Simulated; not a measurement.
# H4Y8N4, r2SCAN: a self-consistent calculation at fixed positions

Program: an electronic-structure code (development build), plane waves with its own PAW datasets. The cell is a known structure type with other elements put in, at an estimated volume. It was generated, and needn't be a real material.

## Input

Lengths are in Å, energies in eV and positions fractional. Keys for the starting density, mixing and convergence are left out.

```yaml
crystal:
  lattice:
    - [0.0, 5.174588, 5.174588]
    - [5.174588, 0.0, 5.174588]
    - [5.174588, 5.174588, 0.0]
  atoms:
    - { symbol: H, position: [0.0, 0.0, 0.0] }
    - { symbol: H, position: [0.5, 0.0, 0.0] }
    - { symbol: H, position: [0.0, 0.0, 0.5] }
    - { symbol: H, position: [0.0, 0.5, 0.0] }
    - { symbol: "Y", position: [0.25, 0.25, 0.25] }
    - { symbol: "Y", position: [0.25, 0.75, 0.75] }
    - { symbol: "Y", position: [0.25, 0.25, 0.75] }
    - { symbol: "Y", position: [0.75, 0.25, 0.75] }
    - { symbol: "Y", position: [0.75, 0.25, 0.25] }
    - { symbol: "Y", position: [0.75, 0.75, 0.75] }
    - { symbol: "Y", position: [0.25, 0.75, 0.25] }
    - { symbol: "Y", position: [0.75, 0.75, 0.25] }
    - { symbol: "N", position: [0.5, 0.5, 0.5] }
    - { symbol: "N", position: [0.0, 0.5, 0.5] }
    - { symbol: "N", position: [0.5, 0.5, 0.0] }
    - { symbol: "N", position: [0.5, 0.0, 0.5] }
kpoints:
  mp_grid: { grid: [3, 3, 3], shift: [0.0, 0.0, 0.0] }
magnetization:
  spin_polarized: false
scf:
  occupations: { method: fermi_dirac, width: 0.0462 }
  lower_state_search: "off"
hamiltonian:
  pseudopotentials: { kind: paw }
  xc: r2scan
basis:
  ecutwfc: 500
```

## Result

- Free energy: -32496.2432 eV per cell, -2031.0152 eV per atom (its zero depends on the PAW datasets)
- Energy extrapolated to zero smearing: -32496.2223 eV per cell
- Valence electrons: 112
- k-points at the start of the run: 4
- Spin: not polarised

Electrons near each atom are the smooth valence density's integral over a sphere (radii in Å: H 0.66, Y 1.40, N 1.02). The spheres may overlap, only waves up to 11 Å⁻¹ are summed, and the values aren't ionic charges.

| Atom | Electrons |
|---|---|
| H 1 | 0.61 |
| H 2 | 0.61 |
| H 3 | 0.61 |
| H 4 | 0.61 |
| Y 5 | 8.82 |
| Y 6 | 8.82 |
| Y 7 | 8.82 |
| Y 8 | 8.82 |
| Y 9 | 8.82 |
| Y 10 | 8.82 |
| Y 11 | 8.82 |
| Y 12 | 8.82 |
| N 13 | 4.67 |
| N 14 | 4.67 |
| N 15 | 4.67 |
| N 16 | 4.67 |

Long-wave Fourier components of the smooth valence density, as its integral over the cell times exp(-iG·r), in electrons:

| h k l | d, Å | Re | Im |
|---|---|---|---|
| 0 1 0 | 5.975 | -7.51 | 0.00 |
| 1 0 0 | 5.975 | -7.51 | 0.00 |
| 1 1 1 | 5.975 | 7.51 | 0.00 |
| 0 0 1 | 5.975 | -7.51 | 0.00 |
| 1 -1 0 | 3.659 | 0.21 | 0.00 |
| 0 1 -1 | 3.659 | 0.21 | 0.00 |
| 1 0 -1 | 3.659 | 0.21 | 0.00 |
| 1 2 1 | 3.659 | -0.21 | 0.00 |
| 2 1 1 | 3.659 | -0.21 | 0.00 |
| 1 1 2 | 3.659 | -0.21 | 0.00 |
| 0 2 1 | 3.120 | -5.93 | 0.00 |
| 1 -1 1 | 3.120 | 5.93 | 0.00 |
| 1 -1 -1 | 3.120 | 5.93 | 0.00 |
| 2 0 1 | 3.120 | -5.93 | 0.00 |

This state isn't known to be the ground state.
